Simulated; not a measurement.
# MnCl2, a composed functional: a self-consistent calculation at fixed positions

Program: an electronic-structure code (development build), plane waves with its own PAW datasets. The cell is a known structure type with other elements put in, at an estimated volume. It was generated, and needn't be a real material.

## Input

Lengths are in Å, energies in eV and positions fractional. Keys for the starting density, mixing and convergence are left out.

```yaml
crystal:
  lattice:
    - [1.8124331, 3.13922483, 0.0]
    - [-1.8124331, 3.13922483, 0.0]
    - [0.0, 0.0, 5.79877426]
  atoms:
    - { symbol: Mn, position: [0.0, 0.0, 0.0] }
    - { symbol: Cl, position: [0.33333, 0.33334, 0.2393] }
    - { symbol: Cl, position: [0.66667, 0.66666, 0.7607] }
kpoints:
  mp_grid: { grid: [6, 6, 3], shift: [0.0, 0.0, 0.0] }
magnetization:
  spin_polarized: false
scf:
  occupations: { method: methfessel_paxton, width: 0.0143 }
  lower_state_search: "off"
hamiltonian:
  pseudopotentials: { kind: paw }
  xc: { exchange: { rpw86: 0.24, b88: 0.76 }, correlation: pbe }
basis:
  ecutwfc: 420
```

## Result

- Free energy: -6082.7565 eV per cell, -2027.5855 eV per atom (its zero depends on the PAW datasets)
- Energy extrapolated to zero smearing: -6082.7562 eV per cell
- Valence electrons: 29
- k-points at the start of the run: 17
- Spin: not polarised

Electrons near each atom are the smooth valence density's integral over a sphere (radii in Å: Mn 1.40, Cl 1.28). The spheres may overlap, only waves up to 11 Å⁻¹ are summed, and the values aren't ionic charges.

| Atom | Electrons |
|---|---|
| Mn 1 | 14.12 |
| Cl 2 | 6.19 |
| Cl 3 | 6.19 |

Long-wave Fourier components of the smooth valence density, as the integral over the cell of the density times exp(-iG·r), in electrons:

| h k l | d, Å | Re | Im |
|---|---|---|---|
| 0 0 1 | 5.799 | 14.1 | 0.00 |
| 1 0 0 | 3.139 | 6.94 | 0.00 |
| 0 1 0 | 3.139 | 6.94 | 0.00 |
| 1 1 0 | 3.139 | 6.94 | 0.00 |
| 0 0 2 | 2.899 | 3.64 | 0.00 |
| 1 0 1 | 2.761 | 4.34 | 0.00 |
| 1 0 -1 | 2.761 | 14.9 | 0.00 |
| 0 1 1 | 2.761 | 4.34 | 0.00 |
| 0 1 -1 | 2.761 | 14.9 | 0.00 |
| 1 1 1 | 2.761 | 14.9 | 0.00 |
| 1 1 -1 | 2.761 | 4.34 | 0.00 |
| 1 0 2 | 2.130 | 9.28 | 0.00 |
| 1 0 -2 | 2.130 | 10.1 | 0.00 |
| 0 1 2 | 2.130 | 9.28 | 0.00 |

This state isn't known to be the ground state. Spin polarisation was switched off, and a magnetic state may lie much lower.
